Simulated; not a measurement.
# Bi4O6I2ClEu, PBE: a self-consistent calculation at fixed positions

Program: an electronic-structure code (development build), plane waves with its own PAW datasets. The cell is a stack of two films. It was generated, and needn't be a real material.

## Input

Lengths are in Å, energies in eV and positions fractional. Keys for the starting density, mixing and convergence are left out.

```yaml
crystal:
  lattice:
    - [3.90662, 0.02008, 0.046469]
    - [-0.045992, -9.015516, -0.033113]
    - [0.10247, 0.03188, 8.630876]
  atoms:
    - { symbol: Bi, position: [0.186543, 0.710255, 0.11265] }
    - { symbol: Bi, position: [0.653183, 0.451517, 0.369024] }
    - { symbol: O, position: [0.671974, 0.583231, 0.128028] }
    - { symbol: O, position: [0.164768, 0.585616, 0.350248] }
    - { symbol: I, position: [0.181579, 0.249715, 0.127884] }
    - { symbol: I, position: [0.662756, 0.914023, 0.3462] }
    - { symbol: Bi, position: [0.588733, 0.624084, 0.629897] }
    - { symbol: Bi, position: [0.593119, 0.190875, 0.6417] }
    - { symbol: O, position: [0.593157, 0.741564, 0.86175] }
    - { symbol: O, position: [0.127203, 0.745282, 0.640067] }
    - { symbol: O, position: [0.618502, 0.058484, 0.850843] }
    - { symbol: O, position: [0.08574, 0.064741, 0.629194] }
    - { symbol: Cl, position: [0.087986, 0.402438, 0.846569] }
    - { symbol: Eu, position: [0.075832, 0.899726, 0.833538] }
kpoints:
  mp_grid: { grid: [5, 2, 2], shift: [0.0, 0.0, 0.0] }
magnetization:
  spin_polarized: false
scf:
  occupations: { method: gaussian, width: 0.0124 }
  lower_state_search: "off"
hamiltonian:
  pseudopotentials: { kind: paw }
  xc: pbe
basis:
  ecutwfc: 420
```

## Result

- Free energy: -77854.0224 eV per cell, -5561.0016 eV per atom (its zero depends on the PAW datasets)
- Energy extrapolated to zero smearing: -77854.0224 eV per cell
- Valence electrons: 154
- k-points at the start of the run: 12
- Spin: not polarised

Electrons near each atom are the smooth valence density's integral over a sphere (radii in Å: Bi 1.40, O 0.95, I 1.40, Cl 1.28, Eu 1.40). The spheres may overlap, only waves up to 11 Å⁻¹ are summed, and the values aren't ionic charges.

| Atom | Electrons |
|---|---|
| Bi 1 | 12.63 |
| Bi 2 | 12.74 |
| O 3 | 5.56 |
| O 4 | 5.57 |
| I 5 | 15.02 |
| I 6 | 15.05 |
| Bi 7 | 12.76 |
| Bi 8 | 12.68 |
| O 9 | 5.58 |
| O 10 | 5.66 |
| O 11 | 5.58 |
| O 12 | 5.60 |
| Cl 13 | 6.13 |
| Eu 14 | 14.87 |

Long-wave Fourier components of the smooth valence density, as its integral over the cell times exp(-iG·r), in electrons:

| h k l | d, Å | Re | Im |
|---|---|---|---|
| 0 1 0 | 9.015 | 0.14 | 16.9 |
| 0 0 1 | 8.629 | -3.11 | 4.95 |
| 0 1 -1 | 6.256 | 5.84 | -17.3 |
| 0 1 1 | 6.211 | 1.34 | 19.6 |
| 0 2 0 | 4.508 | -7.56 | -6.13 |
| 0 0 2 | 4.314 | -20.6 | -6.24 |
| 0 2 -1 | 4.007 | -25.2 | 8.77 |
| 0 2 1 | 3.983 | -8.26 | 2.07 |
| 1 0 0 | 3.906 | -5.11 | 1.31 |
| 0 1 -2 | 3.903 | 4.42 | -14.0 |
| 0 1 2 | 3.881 | -18.9 | 7.90 |
| 1 -1 0 | 3.597 | 8.29 | -1.66 |
| 1 0 1 | 3.590 | 16.0 | -19.2 |
| 1 1 0 | 3.571 | 6.14 | 1.55 |

This state isn't known to be the ground state.
